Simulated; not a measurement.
# CaMgC2O6, r2SCAN: a self-consistent calculation at fixed positions

Program: an electronic-structure code (development build), plane waves with its own PAW datasets. The cell matches entry 9001011 of the Crystallography Open Database, at 1.035 times its volume per atom.

## Input

Lengths are in Å, energies in eV and positions fractional. Keys for the starting density, mixing and convergence are left out.

```yaml
crystal:
  lattice:
    - [2.439174, 4.224766, 0.0]
    - [-2.439174, 4.224766, 0.0]
    - [0.0, -2.816511, 5.4713]
  atoms:
    - { symbol: Ca, position: [0.0, 0.0, 0.0] }
    - { symbol: Mg, position: [0.5, 0.5, 0.5] }
    - { symbol: C, position: [0.24327, 0.24327, 0.72981] }
    - { symbol: C, position: [0.75673, 0.75673, 0.27019] }
    - { symbol: O, position: [0.4889, 0.9623, 0.7329] }
    - { symbol: O, position: [0.2817, 0.4889, 0.7329] }
    - { symbol: O, position: [0.9623, 0.2817, 0.7329] }
    - { symbol: O, position: [0.5111, 0.0377, 0.2671] }
    - { symbol: O, position: [0.7183, 0.5111, 0.2671] }
    - { symbol: O, position: [0.0377, 0.7183, 0.2671] }
kpoints:
  mp_grid: { grid: [5, 5, 4], shift: [0.0, 0.0, 0.0] }
magnetization:
  spin_polarized: false
scf:
  occupations: { method: fermi_dirac }
  lower_state_search: "off"
hamiltonian:
  pseudopotentials: { kind: paw }
  xc: r2scan
basis:
  ecutwfc: 500
```

## Result

- Free energy: -7670.4874 eV per cell, -767.0487 eV per atom (its zero depends on the PAW datasets)
- Energy extrapolated to zero smearing: -7670.4874 eV per cell
- Valence electrons: 64
- k-points at the start of the run: 51
- Spin: not polarised

Electrons near each atom are the smooth valence density's integral over a sphere (radii in Å: Ca 1.40, Mg 1.40, C 1.06, O 0.95). The spheres may overlap, only waves up to 11 Å⁻¹ are summed, and the values aren't ionic charges.

| Atom | Electrons |
|---|---|
| Ca 1 | 8.39 |
| Mg 2 | 9.31 |
| C 3 | 5.85 |
| C 4 | 5.85 |
| O 5 | 6.00 |
| O 6 | 6.00 |
| O 7 | 6.00 |
| O 8 | 6.00 |
| O 9 | 6.00 |
| O 10 | 6.00 |

Long-wave Fourier components of the smooth valence density, as its integral over the cell times exp(-iG·r), in electrons:

| h k l | d, Å | Re | Im |
|---|---|---|---|
| 0 0 1 | 5.471 | -5.08 | 0.00 |
| 1 0 0 | 4.091 | -3.12 | 0.00 |
| 0 1 0 | 4.091 | -3.12 | 0.00 |
| 1 1 -1 | 4.091 | -3.12 | 0.00 |
| 1 0 -1 | 3.756 | 1.51 | 0.00 |
| 0 1 -1 | 3.756 | 1.51 | 0.00 |
| 1 1 0 | 3.756 | 1.51 | 0.00 |
| 0 1 1 | 2.943 | 23.7 | 0.00 |
| 1 0 1 | 2.943 | 23.7 | 0.00 |
| 1 1 -2 | 2.943 | 23.7 | 0.00 |
| 0 0 2 | 2.736 | -16.4 | 0.00 |
| 0 1 -2 | 2.592 | 2.15 | 0.00 |
| 1 0 -2 | 2.592 | 2.14 | 0.00 |
| 1 1 1 | 2.592 | 2.15 | 0.00 |

This state isn't known to be the ground state.
